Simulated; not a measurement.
# Ru2, PBE with spin-orbit coupling: a self-consistent calculation at fixed positions

Program: an electronic-structure code (development build), plane waves with its own PAW datasets. The cell is a known structure type with other elements put in, at an estimated volume. It was generated, and needn't be a real material.

## Input

Lengths are in Å, energies in eV and positions fractional. Keys for the starting density, mixing and convergence are left out.

```yaml
crystal:
  lattice:
    - [0.0, 2.626147, 2.626147]
    - [2.626147, 0.0, 2.626147]
    - [2.626147, 2.626147, 0.0]
  atoms:
    - { symbol: Ru, position: [0.0, 0.0, 0.0], spin: 2, spin_axis: [0.70711, 0.70711, 0.0] }
    - { symbol: Ru, position: [0.25, 0.25, 0.25], spin: 2, spin_axis: [0.70711, 0.70711, 0.0] }
kpoints:
  mp_grid: { grid: [6, 6, 6], shift: [0.0, 0.0, 0.0] }
magnetization:
  noncollinear: true
  spin_orbit: true
scf:
  occupations: { method: fermi_dirac }
hamiltonian:
  pseudopotentials: { kind: paw_fr }
  xc: pbe
basis:
  ecutwfc: 420
```

## Result

- Free energy: -11757.8764 eV per cell, -5878.9382 eV per atom (its zero depends on the PAW datasets)
- Energy extrapolated to zero smearing: -11757.8442 eV per cell
- Valence electrons: 32
- k-points at the start of the run: 46
- Spin: spinor wavefunctions, with every site's spin moment under 0.01 μB

Electrons near each atom are the smooth valence density's integral over a sphere (radii in Å: Ru 1.40). The spheres may overlap, only waves up to 11 Å⁻¹ are summed, and the values aren't ionic charges.

| Atom | Electrons |
|---|---|
| Ru 1 | 15.81 |
| Ru 2 | 15.81 |

Long-wave Fourier components of the smooth valence density, as its integral over the cell times exp(-iG·r), in electrons:

| h k l | d, Å | Re | Im |
|---|---|---|---|
| 0 0 1 | 3.032 | 9.72 | -9.72 |
| 0 1 0 | 3.032 | 9.72 | -9.72 |
| 1 0 0 | 3.032 | 9.72 | -9.72 |
| 1 1 1 | 3.032 | 9.72 | 9.72 |
| 0 1 -1 | 1.857 | 10.2 | 0.00 |
| 1 0 -1 | 1.857 | 10.2 | 0.00 |
| 1 1 2 | 1.857 | 10.2 | 0.00 |
| 1 -1 0 | 1.857 | 10.2 | 0.00 |
| 1 2 1 | 1.857 | 10.2 | 0.00 |
| 2 1 1 | 1.857 | 10.2 | 0.00 |
| 0 1 2 | 1.584 | 3.52 | 3.52 |
| 0 2 1 | 1.584 | 3.52 | 3.52 |
| 1 0 2 | 1.584 | 3.52 | 3.52 |
| 1 1 -1 | 1.584 | 3.52 | -3.52 |

This state isn't known to be the ground state.
